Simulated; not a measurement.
# Ir4Sb4Se4, PBE: a self-consistent calculation at fixed positions

Program: an electronic-structure code (development build), plane waves with its own PAW datasets. The cell is a known structure type with other elements put in, at an estimated volume. It was generated, and needn't be a real material.

## Input

Lengths are in Å, energies in eV and positions fractional. Keys for the starting density, mixing and convergence are left out.

```yaml
crystal:
  lattice:
    - [6.24303, 0.0, 0.0]
    - [0.0, 6.24303, 0.0]
    - [0.0, 0.0, 6.24303]
  atoms:
    - { symbol: Ir, position: [0.9933, 0.2612, 0.0022] }
    - { symbol: Ir, position: [0.0067, 0.7388, 0.5022] }
    - { symbol: Ir, position: [0.5067, 0.2612, 0.5022] }
    - { symbol: Ir, position: [0.4933, 0.7388, 0.0022] }
    - { symbol: Sb, position: [0.3776, 0.6276, 0.3776] }
    - { symbol: Sb, position: [0.6224, 0.3724, 0.8776] }
    - { symbol: Sb, position: [0.1224, 0.6276, 0.8776] }
    - { symbol: Sb, position: [0.8776, 0.3724, 0.3776] }
    - { symbol: Se, position: [0.6224, 0.8724, 0.6224] }
    - { symbol: Se, position: [0.3776, 0.1276, 0.1224] }
    - { symbol: Se, position: [0.8776, 0.8724, 0.1224] }
    - { symbol: Se, position: [0.1224, 0.1276, 0.6224] }
kpoints:
  mp_grid: { grid: [3, 3, 3], shift: [0.5, 0.5, 0.5] }
magnetization:
  spin_polarized: false
scf:
  occupations: { method: fermi_dirac, width: 0.0214 }
  lower_state_search: "off"
hamiltonian:
  pseudopotentials: { kind: paw }
  xc: pbe
basis:
  ecutwfc: 420
```

## Result

- Free energy: -95560.2522 eV per cell, -7963.3544 eV per atom (its zero depends on the PAW datasets)
- Energy extrapolated to zero smearing: -95560.2522 eV per cell
- Valence electrons: 192
- k-points at the start of the run: 8
- Spin: not polarised

Electrons near each atom are the smooth valence density's integral over a sphere (radii in Å: Ir 1.40, Sb 1.40, Se 1.40). The spheres may overlap, only waves up to 11 Å⁻¹ are summed, and the values aren't ionic charges.

| Atom | Electrons |
|---|---|
| Ir 1 | 16.15 |
| Ir 2 | 16.15 |
| Ir 3 | 16.15 |
| Ir 4 | 16.15 |
| Sb 5 | 13.36 |
| Sb 6 | 13.36 |
| Sb 7 | 13.36 |
| Sb 8 | 13.36 |
| Se 9 | 15.08 |
| Se 10 | 15.08 |
| Se 11 | 15.08 |
| Se 12 | 15.08 |

Long-wave Fourier components of the smooth valence density, as the integral over the cell of the density times exp(-iG·r), in electrons:

| h k l | d, Å | Re | Im |
|---|---|---|---|
| 0 1 0 | 6.243 | -0.18 | 0.00 |
| 1 1 0 | 4.415 | -1.19 | 0.00 |
| 1 -1 0 | 4.415 | 1.19 | 0.00 |
| 1 1 1 | 3.604 | 2.06 | -13.5 |
| 1 1 -1 | 3.604 | -2.06 | -13.5 |
| 1 -1 1 | 3.604 | -2.06 | 13.5 |
| 1 -1 -1 | 3.604 | 2.06 | 13.5 |
| 0 0 2 | 3.122 | 44.1 | -9.19 |
| 0 2 0 | 3.122 | -43.6 | 0.00 |
| 2 0 0 | 3.122 | 44.0 | 0.00 |
| 0 1 2 | 2.792 | -2.69 | -51.7 |
| 0 1 -2 | 2.792 | -2.69 | 51.7 |
| 1 2 0 | 2.792 | -52.0 | 0.00 |
| 1 -2 0 | 2.792 | 52.0 | 0.00 |

This state isn't known to be the ground state.
